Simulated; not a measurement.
# Cs4H4, PBE: a self-consistent calculation at fixed positions

Program: an electronic-structure code (development build), plane waves with its own PAW datasets. The cell is strained, with displaced atoms. It was generated, and needn't be a real material.

## Input

Lengths are in Å, energies in eV and positions fractional. Keys for the starting density, mixing and convergence are left out.

```yaml
crystal:
  lattice:
    - [-6.539436, 3.212323, 3.271699]
    - [3.258435, -3.282634, 6.591144]
    - [3.3059, 3.299825, -0.015137]
  atoms:
    - { symbol: Cs, position: [0.9915, 0.995834, 0.006965] }
    - { symbol: Cs, position: [0.043012, 0.474847, 0.453311] }
    - { symbol: Cs, position: [0.514209, 0.777532, 0.210165] }
    - { symbol: Cs, position: [0.495904, 0.244837, 0.751469] }
    - { symbol: H, position: [0.246041, 0.346546, 0.023192] }
    - { symbol: H, position: [0.220159, 0.894404, 0.669478] }
    - { symbol: H, position: [0.768058, 0.104098, 0.357563] }
    - { symbol: H, position: [0.759541, 0.593174, 0.930676] }
kpoints:
  mp_grid: { grid: [3, 3, 4], shift: [0.5, 0.0, 0.0] }
magnetization:
  spin_polarized: false
scf:
  occupations: { method: fermi_dirac }
  lower_state_search: "off"
hamiltonian:
  pseudopotentials: { kind: paw }
  xc: pbe
basis:
  ecutwfc: 420
```

## Result

- Free energy: -22747.4801 eV per cell, -2843.4350 eV per atom (its zero depends on the PAW datasets)
- Energy extrapolated to zero smearing: -22747.4801 eV per cell
- Valence electrons: 40
- k-points at the start of the run: 19
- Spin: not polarised

Electrons near each atom are the smooth valence density's integral over a sphere (radii in Å: Cs 1.40, H 0.66). The spheres may overlap, only waves up to 11 Å⁻¹ are summed, and the values aren't ionic charges.

| Atom | Electrons |
|---|---|
| Cs 1 | 6.69 |
| Cs 2 | 6.68 |
| Cs 3 | 6.68 |
| Cs 4 | 6.68 |
| H 5 | 0.60 |
| H 6 | 0.58 |
| H 7 | 0.59 |
| H 8 | 0.58 |

Long-wave Fourier components of the smooth valence density, as its integral over the cell times exp(-iG·r), in electrons:

| h k l | d, Å | Re | Im |
|---|---|---|---|
| 0 1 0 | 7.936 | 1.81 | -1.40 |
| 1 0 0 | 7.518 | 0.26 | -1.06 |
| 1 -1 0 | 5.986 | 0.41 | 2.45 |
| 1 1 0 | 5.049 | -1.79 | 1.11 |
| 1 0 -1 | 4.467 | -2.41 | 3.24 |
| 0 0 1 | 4.454 | 2.44 | -1.17 |
| 0 1 -1 | 3.978 | -0.51 | 1.38 |
| 1 -1 -1 | 3.971 | -1.19 | -2.36 |
| 0 2 0 | 3.968 | 0.63 | 2.96 |
| 1 1 -1 | 3.820 | 12.9 | -3.37 |
| 0 1 1 | 3.796 | 13.5 | 1.85 |
| 1 -2 0 | 3.783 | 12.8 | -0.76 |
| 2 0 0 | 3.759 | 12.6 | -2.39 |
| 2 -1 0 | 3.643 | 0.54 | 2.59 |

This state isn't known to be the ground state.
